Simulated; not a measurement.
# LuSi2Pt2, PBE: a self-consistent calculation at fixed positions

Program: an electronic-structure code (development build), plane waves with its own PAW datasets. The cell is a known structure type with other elements put in, at an estimated volume. It was generated, and needn't be a real material.

## Input

Lengths are in Å, energies in eV and positions fractional. Keys for the starting density, mixing and convergence are left out.

```yaml
crystal:
  lattice:
    - [0.0, 4.12495, 0.0]
    - [4.12495, 0.0, 0.0]
    - [2.062475, 2.062475, -4.864696]
  atoms:
    - { symbol: Lu, position: [0.0, 0.0, 0.0] }
    - { symbol: Si, position: [0.375, 0.375, 0.25] }
    - { symbol: Si, position: [0.625, 0.625, 0.75] }
    - { symbol: Pt, position: [0.75, 0.25, 0.5] }
    - { symbol: Pt, position: [0.25, 0.75, 0.5] }
kpoints:
  mp_grid: { grid: [5, 5, 4], shift: [0.0, 0.0, 0.5] }
magnetization:
  spin_polarized: false
scf:
  occupations: { method: gaussian, width: 0.0105 }
  lower_state_search: "off"
hamiltonian:
  pseudopotentials: { kind: paw }
  xc: pbe
basis:
  ecutwfc: 420
```

## Result

- Free energy: -41054.6037 eV per cell, -8210.9207 eV per atom (its zero depends on the PAW datasets)
- Energy extrapolated to zero smearing: -41054.6034 eV per cell
- Valence electrons: 69
- k-points at the start of the run: 30
- Spin: not polarised

Electrons near each atom are the smooth valence density's integral over a sphere (radii in Å: Lu 1.40, Si 1.40, Pt 1.40). The spheres may overlap, only waves up to 11 Å⁻¹ are summed, and the values aren't ionic charges.

| Atom | Electrons |
|---|---|
| Lu 1 | 22.81 |
| Si 2 | 4.01 |
| Si 3 | 4.01 |
| Pt 4 | 17.38 |
| Pt 5 | 17.38 |

Long-wave Fourier components of the smooth valence density, as its integral over the cell times exp(-iG·r), in electrons:

| h k l | d, Å | Re | Im |
|---|---|---|---|
| 0 0 1 | 4.865 | -8.19 | 0.00 |
| 0 1 0 | 3.798 | 16.7 | 0.00 |
| 0 1 1 | 3.798 | 16.7 | 0.00 |
| 1 0 0 | 3.798 | 16.7 | 0.00 |
| 1 0 1 | 3.798 | 16.7 | 0.00 |
| 1 1 1 | 2.917 | -2.37 | 0.00 |
| 1 -1 0 | 2.917 | -2.38 | 0.00 |
| 0 1 2 | 2.550 | 16.2 | 0.00 |
| 0 1 -1 | 2.550 | 16.2 | 0.00 |
| 1 0 2 | 2.550 | 16.2 | 0.00 |
| 1 0 -1 | 2.550 | 16.2 | 0.00 |
| 1 1 0 | 2.502 | 33.0 | 0.00 |
| 1 1 2 | 2.502 | 33.0 | 0.00 |
| 1 -1 1 | 2.502 | 33.0 | 0.00 |

This state isn't known to be the ground state.
